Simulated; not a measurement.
# Cd2C4O8, r2SCAN: a self-consistent calculation at fixed positions

Program: an electronic-structure code (development build), plane waves with its own PAW datasets. The cell is a known structure type with other elements put in, then strained and with its atoms displaced. It was generated, and needn't be a real material.

## Input

Lengths are in Å, energies in eV and positions fractional. Keys for the starting density, mixing and convergence are left out.

```yaml
crystal:
  lattice:
    - [-0.003833, 3.924148, 3.87008]
    - [4.161362, -0.152572, 4.01882]
    - [4.16604, 4.077565, -0.15725]
  atoms:
    - { symbol: Cd, position: [0.022994, 0.996425, 0.99825] }
    - { symbol: Cd, position: [0.193536, 0.290594, 0.243409] }
    - { symbol: C, position: [0.613865, 0.628046, 0.605107] }
    - { symbol: C, position: [0.161803, 0.572713, 0.654076] }
    - { symbol: C, position: [0.6539, 0.609657, 0.123809] }
    - { symbol: C, position: [0.604134, 0.103798, 0.634565] }
    - { symbol: O, position: [0.348275, 0.363726, 0.422074] }
    - { symbol: O, position: [0.397865, 0.848719, 0.850036] }
    - { symbol: O, position: [0.403115, 0.366856, 0.829238] }
    - { symbol: O, position: [0.925771, 0.321476, 0.916234] }
    - { symbol: O, position: [0.836424, 0.368288, 0.409934] }
    - { symbol: O, position: [0.884058, 0.828798, 0.888665] }
    - { symbol: O, position: [0.413985, 0.81427, 0.384698] }
    - { symbol: O, position: [0.843688, 0.859855, 0.446736] }
kpoints:
  mp_grid: { grid: [4, 4, 4], shift: [0.0, 0.0, 0.5] }
magnetization:
  spin_polarized: false
scf:
  occupations: { method: fermi_dirac, width: 0.0108 }
  lower_state_search: "off"
hamiltonian:
  pseudopotentials: { kind: paw }
  xc: r2scan
basis:
  ecutwfc: 500
```

## Result

- Free energy: -22047.8398 eV per cell, -1574.8457 eV per atom (its zero depends on the PAW datasets)
- Energy extrapolated to zero smearing: -22047.8383 eV per cell
- Valence electrons: 104
- k-points at the start of the run: 32
- Spin: not polarised

Electrons near each atom are the smooth valence density's integral over a sphere (radii in Å: Cd 1.40, C 1.06, O 0.95). The spheres may overlap, only waves up to 11 Å⁻¹ are summed, and the values aren't ionic charges.

| Atom | Electrons |
|---|---|
| Cd 1 | 20.88 |
| Cd 2 | 20.03 |
| C 3 | 3.18 |
| C 4 | 3.16 |
| C 5 | 3.06 |
| C 6 | 3.09 |
| O 7 | 5.61 |
| O 8 | 5.70 |
| O 9 | 5.61 |
| O 10 | 5.96 |
| O 11 | 5.83 |
| O 12 | 5.59 |
| O 13 | 5.52 |
| O 14 | 5.51 |

Long-wave Fourier components of the smooth valence density, as the integral over the cell of the density times exp(-iG·r), in electrons:

| h k l | d, Å | Re | Im |
|---|---|---|---|
| 0 0 1 | 4.842 | 9.70 | -7.60 |
| 0 1 0 | 4.835 | 5.85 | -10.9 |
| 1 0 0 | 4.599 | 15.7 | -12.5 |
| 1 1 1 | 4.593 | 6.93 | 7.90 |
| 0 1 1 | 4.166 | 1.75 | 4.29 |
| 1 0 1 | 4.068 | 8.33 | -9.13 |
| 1 1 0 | 4.014 | -1.92 | -3.96 |
| 0 1 -1 | 2.972 | 27.0 | -4.86 |
| 1 1 2 | 2.911 | 26.6 | 0.96 |
| 1 -1 0 | 2.910 | 25.5 | 9.97 |
| 1 0 -1 | 2.894 | 26.8 | 2.38 |
| 1 2 1 | 2.888 | 26.5 | -4.57 |
| 2 1 1 | 2.756 | 22.8 | -1.91 |
| 0 1 2 | 2.518 | 14.2 | 12.9 |

This state isn't known to be the ground state.
